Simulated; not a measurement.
# BaP, BLYP: a self-consistent calculation at fixed positions

Program: an electronic-structure code (development build), plane waves with its own PAW datasets. The cell is a known structure type with other elements put in, at an estimated volume. It was generated, and needn't be a real material.

## Input

Lengths are in Å, energies in eV and positions fractional. Keys for the starting density, mixing and convergence are left out.

```yaml
crystal:
  lattice:
    - [0.0, 3.015574, 3.015574]
    - [3.015574, 0.0, 3.015574]
    - [3.015574, 3.015574, 0.0]
  atoms:
    - { symbol: Ba, position: [0.5, 0.5, 0.5] }
    - { symbol: P, position: [0.0, 0.0, 0.0] }
kpoints:
  mp_grid: { grid: [5, 5, 5], shift: [0.0, 0.0, 0.0] }
magnetization:
  spin_polarized: false
scf:
  occupations: { method: fermi_dirac }
  lower_state_search: "off"
hamiltonian:
  pseudopotentials: { kind: paw }
  xc: blyp
basis:
  ecutwfc: 420
```

## Result

- Free energy: -6728.8289 eV per cell, -3364.4145 eV per atom (its zero depends on the PAW datasets)
- Energy extrapolated to zero smearing: -6728.7813 eV per cell
- Valence electrons: 15
- k-points at the start of the run: 10
- Spin: not polarised

Electrons near each atom are the smooth valence density's integral over a sphere (radii in Å: Ba 1.40, P 1.39). The spheres may overlap, only waves up to 11 Å⁻¹ are summed, and the values aren't ionic charges.

| Atom | Electrons |
|---|---|
| Ba 1 | 7.51 |
| P 2 | 4.49 |

Long-wave Fourier components of the smooth valence density, as its integral over the cell times exp(-iG·r), in electrons:

| h k l | d, Å | Re | Im |
|---|---|---|---|
| 0 0 1 | 3.482 | -1.94 | 0.00 |
| 0 1 0 | 3.482 | -1.94 | 0.00 |
| 1 0 0 | 3.482 | -1.94 | 0.00 |
| 1 1 1 | 3.482 | -1.94 | 0.00 |
| 0 1 1 | 3.016 | 5.41 | 0.00 |
| 1 0 1 | 3.016 | 5.41 | 0.00 |
| 1 1 0 | 3.016 | 5.41 | 0.00 |
| 0 1 -1 | 2.132 | 1.79 | 0.00 |
| 1 0 -1 | 2.132 | 1.79 | 0.00 |
| 1 1 2 | 2.132 | 1.79 | 0.00 |
| 1 2 1 | 2.132 | 1.79 | 0.00 |
| 1 -1 0 | 2.132 | 1.79 | 0.00 |
| 2 1 1 | 2.132 | 1.79 | 0.00 |
| 0 1 2 | 1.819 | -0.43 | 0.00 |

This state isn't known to be the ground state.
